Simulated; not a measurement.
# Sn6C2, PBE: a self-consistent calculation at fixed positions

Program: an electronic-structure code (development build), plane waves with its own PAW datasets. The cell is a slab in vacuum. It was generated, and needn't be a real material.

## Input

Lengths are in Å, energies in eV and positions fractional. Keys for the starting density, mixing and convergence are left out.

```yaml
crystal:
  lattice:
    - [8.680075, 0.0, 0.0]
    - [0.011728, 5.877344, 0.0]
    - [0.0, 0.0, 19.62959773]
  atoms:
    - { symbol: Sn, position: [0.497016, 0.301911, 0.49975221] }
    - { symbol: Sn, position: [0.333512, 0.714918, 0.43301957] }
    - { symbol: Sn, position: [0.637841, 0.704962, 0.56698043] }
    - { symbol: Sn, position: [0.169175, 0.072638, 0.55064831] }
    - { symbol: Sn, position: [0.838853, 0.13059, 0.45150305] }
    - { symbol: Sn, position: [0.977284, 0.588688, 0.4985859] }
    - { symbol: C, position: [0.11502, 0.89101, 0.44415646] }
    - { symbol: C, position: [0.544489, 0.910859, 0.45389073] }
kpoints:
  mp_grid: { grid: [2, 3, 1], shift: [0.5, 0.0, 0.0] }
magnetization:
  spin_polarized: false
scf:
  occupations: { method: fermi_dirac }
  lower_state_search: "off"
hamiltonian:
  pseudopotentials: { kind: paw }
  xc: pbe
efield:
  axis: 3
  dipole_correction: true
  amplitude: 0.273
basis:
  ecutwfc: 420
```

## Result

- Free energy: -36637.3052 eV per cell, -4579.6632 eV per atom (its zero depends on the PAW datasets)
- Energy extrapolated to zero smearing: -36637.2048 eV per cell
- Valence electrons: 92
- k-points at the start of the run: 3
- Spin: not polarised

Electrons near each atom are the smooth valence density's integral over a sphere (radii in Å: Sn 1.40, C 1.06). The spheres may overlap, only waves up to 11 Å⁻¹ are summed, and the values aren't ionic charges.

| Atom | Electrons |
|---|---|
| Sn 1 | 12.11 |
| Sn 2 | 12.27 |
| Sn 3 | 12.03 |
| Sn 4 | 12.06 |
| Sn 5 | 11.98 |
| Sn 6 | 12.09 |
| C 7 | 3.44 |
| C 8 | 3.32 |

Long-wave Fourier components of the smooth valence density, as its integral over the cell times exp(-iG·r), in electrons:

| h k l | d, Å | Re | Im |
|---|---|---|---|
| 0 0 1 | 19.630 | -86.4 | -2.57 |
| 0 0 2 | 9.815 | 71.2 | 4.70 |
| 1 0 0 | 8.680 | -2.64 | -1.55 |
| 1 0 1 | 7.939 | -0.28 | 0.38 |
| 1 0 -1 | 7.939 | 4.25 | 2.11 |
| 0 0 3 | 6.543 | -50.3 | -6.07 |
| 1 0 2 | 6.502 | 3.23 | 1.09 |
| 1 0 -2 | 6.502 | -3.77 | -1.92 |
| 0 1 0 | 5.877 | 4.71 | 8.17 |
| 0 1 1 | 5.630 | -3.47 | -7.65 |
| 0 1 -1 | 5.630 | -4.44 | -5.40 |
| 1 0 3 | 5.225 | -4.98 | -2.47 |
| 1 0 -3 | 5.225 | 1.23 | 1.07 |
| 0 1 2 | 5.042 | 0.97 | 4.19 |

This state isn't known to be the ground state.
